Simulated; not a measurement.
# Cm2O4, PBE: a self-consistent calculation at fixed positions

Program: an electronic-structure code (development build), plane waves with its own PAW datasets. The cell is a known structure type with other elements put in, at an estimated volume. It was generated, and needn't be a real material.

## Input

Lengths are in Å, energies in eV and positions fractional. Keys for the starting density, mixing and convergence are left out.

```yaml
crystal:
  lattice:
    - [2.73985751, 2.73985751, 0.0]
    - [-2.73985751, 2.73985751, 0.0]
    - [0.0, 0.0, 5.47971503]
  atoms:
    - { symbol: Cm, position: [0.0, 0.0, 0.0], spin: 6.0 }
    - { symbol: Cm, position: [0.5, 0.5, 0.5], spin: 6.0 }
    - { symbol: O, position: [0.5, 0.0, 0.25] }
    - { symbol: O, position: [0.0, 0.5, 0.75] }
    - { symbol: O, position: [0.5, 0.0, 0.75] }
    - { symbol: O, position: [0.0, 0.5, 0.25] }
kpoints:
  mp_grid: { grid: [5, 5, 4], shift: [0.5, 0.5, 0.0] }
magnetization:
  spin_polarized: true
scf:
  occupations: { method: fermi_dirac, width: 0.0183 }
hamiltonian:
  pseudopotentials: { kind: paw }
  xc: pbe
basis:
  ecutwfc: 420
```

## Result

- Free energy: -34665.2374 eV per cell, -5777.5396 eV per atom (its zero depends on the PAW datasets)
- Energy extrapolated to zero smearing: -34665.2342 eV per cell
- Valence electrons: 60
- k-points at the start of the run: 18
- Spin: collinear
- Total spin moment of the cell: about 12.0 μB

Electrons near each atom are the smooth valence density's integral over a sphere (radii in Å: Cm 1.40, O 0.95). The spheres may overlap, only waves up to 11 Å⁻¹ are summed, and the values aren't ionic charges. The spin moments are the program's own, from other spheres that don't overlap.

| Atom | Electrons | Spin moment, μB |
|---|---|---|
| Cm 1 | 15.38 | 5.85 |
| Cm 2 | 15.38 | 5.85 |
| O 3 | 5.65 | -0.15 |
| O 4 | 5.65 | -0.15 |
| O 5 | 5.65 | -0.15 |
| O 6 | 5.65 | -0.15 |

Long-wave Fourier components of the smooth valence density, as its integral over the cell times exp(-iG·r), in electrons:

| h k l | d, Å | Re | Im |
|---|---|---|---|
| 0 1 1 | 3.164 | 20.1 | 0.00 |
| 0 1 -1 | 3.164 | 20.1 | 0.00 |
| 1 0 1 | 3.164 | 20.1 | 0.00 |
| 1 0 -1 | 3.164 | 20.1 | 0.00 |
| 0 0 2 | 2.740 | 0.30 | 0.00 |
| 1 1 0 | 2.740 | 0.29 | 0.00 |
| 1 -1 0 | 2.740 | 0.29 | 0.00 |
| 1 1 2 | 1.937 | 21.7 | 0.00 |
| 1 1 -2 | 1.937 | 21.7 | 0.00 |
| 1 -1 2 | 1.937 | 21.7 | 0.00 |
| 1 -1 -2 | 1.937 | 21.7 | 0.00 |
| 0 2 0 | 1.937 | 21.7 | 0.00 |
| 2 0 0 | 1.937 | 21.7 | 0.00 |
| 0 1 3 | 1.652 | 7.08 | 0.00 |

This state isn't known to be the ground state. An open f shell has many self-consistent states, and a run often ends in a higher one.
